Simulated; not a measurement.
# GeAg2Se4Ba, ωPBEh: a self-consistent calculation at fixed positions

Program: an electronic-structure code (development build), plane waves with its own PAW datasets. The cell is a known structure type with other elements put in, then strained and with its atoms displaced. It was generated, and needn't be a real material.

## Input

Lengths are in Å, energies in eV and positions fractional. Keys for the starting density, mixing and convergence are left out.

```yaml
crystal:
  lattice:
    - [-3.598706, 3.598956, 4.226557]
    - [3.598599, -3.599305, 4.226763]
    - [3.600211, 3.60081, -4.226854]
  atoms:
    - { symbol: Ge, position: [0.509266, 0.498349, 0.994695] }
    - { symbol: Ag, position: [0.770035, 0.274785, 0.519408] }
    - { symbol: Ag, position: [0.25626, 0.751331, 0.500817] }
    - { symbol: Se, position: [0.498648, 0.513917, 0.350076] }
    - { symbol: Se, position: [0.498102, 0.853672, 0.021351] }
    - { symbol: Se, position: [0.140112, 0.149065, 0.607053] }
    - { symbol: Se, position: [0.830186, 0.460328, 0.990923] }
    - { symbol: Ba, position: [0.996622, 0.997478, 0.992618] }
kpoints:
  mp_grid: { grid: [2, 2, 2], shift: [0, 0, 0] }
magnetization:
  spin_polarized: false
scf:
  occupations: { method: fermi_dirac, width: 0.0309 }
hamiltonian:
  pseudopotentials: { kind: paw }
  xc: wpbeh
basis:
  ecutwfc: 420
```

## Result

The hybrid ran on the mesh above. Its free energy and density were then corrected to a 4×4×4 mesh, by adding the change that a PBE run showed between the two meshes.

- Free energy: -47315.4137 eV per cell, -5914.4267 eV per atom (its zero depends on the PAW datasets)
- Valence electrons: 126
- k-points at the start of the run: 8
- Spin: not polarised

Electrons near each atom are the smooth valence density's integral over a sphere (radii in Å: Ge 1.40, Ag 1.40, Se 1.40, Ba 1.40). The spheres may overlap, only waves up to 11 Å⁻¹ are summed, and the values aren't ionic charges.

| Atom | Electrons |
|---|---|
| Ge 1 | 13.32 |
| Ag 2 | 18.00 |
| Ag 3 | 17.95 |
| Se 4 | 15.11 |
| Se 5 | 15.11 |
| Se 6 | 15.08 |
| Se 7 | 15.21 |
| Ba 8 | 7.29 |

Long-wave Fourier components of the smooth valence density, as the integral over the cell of the density times exp(-iG·r), in electrons:

| h k l | d, Å | Re | Im |
|---|---|---|---|
| 0 1 -1 | 5.481 | -18.1 | 1.24 |
| 1 0 0 | 5.481 | -16.3 | 1.91 |
| 1 0 -1 | 5.481 | -16.7 | 2.40 |
| 0 1 0 | 5.481 | -18.6 | -2.22 |
| 0 0 1 | 5.092 | -5.57 | -0.88 |
| 1 -1 0 | 5.090 | -4.63 | 2.18 |
| 1 1 -1 | 4.227 | -36.2 | 1.29 |
| 1 -1 1 | 3.600 | 13.3 | -4.22 |
| 1 -1 -1 | 3.599 | 8.60 | 1.66 |
| 1 1 -2 | 3.252 | 38.0 | -39.6 |
| 1 1 0 | 3.252 | 38.9 | -37.1 |
| 0 2 -1 | 3.252 | 37.0 | 33.6 |
| 2 0 -1 | 3.252 | 33.8 | 27.0 |
| 0 1 -2 | 3.009 | 2.50 | 23.5 |

This state isn't known to be the ground state.
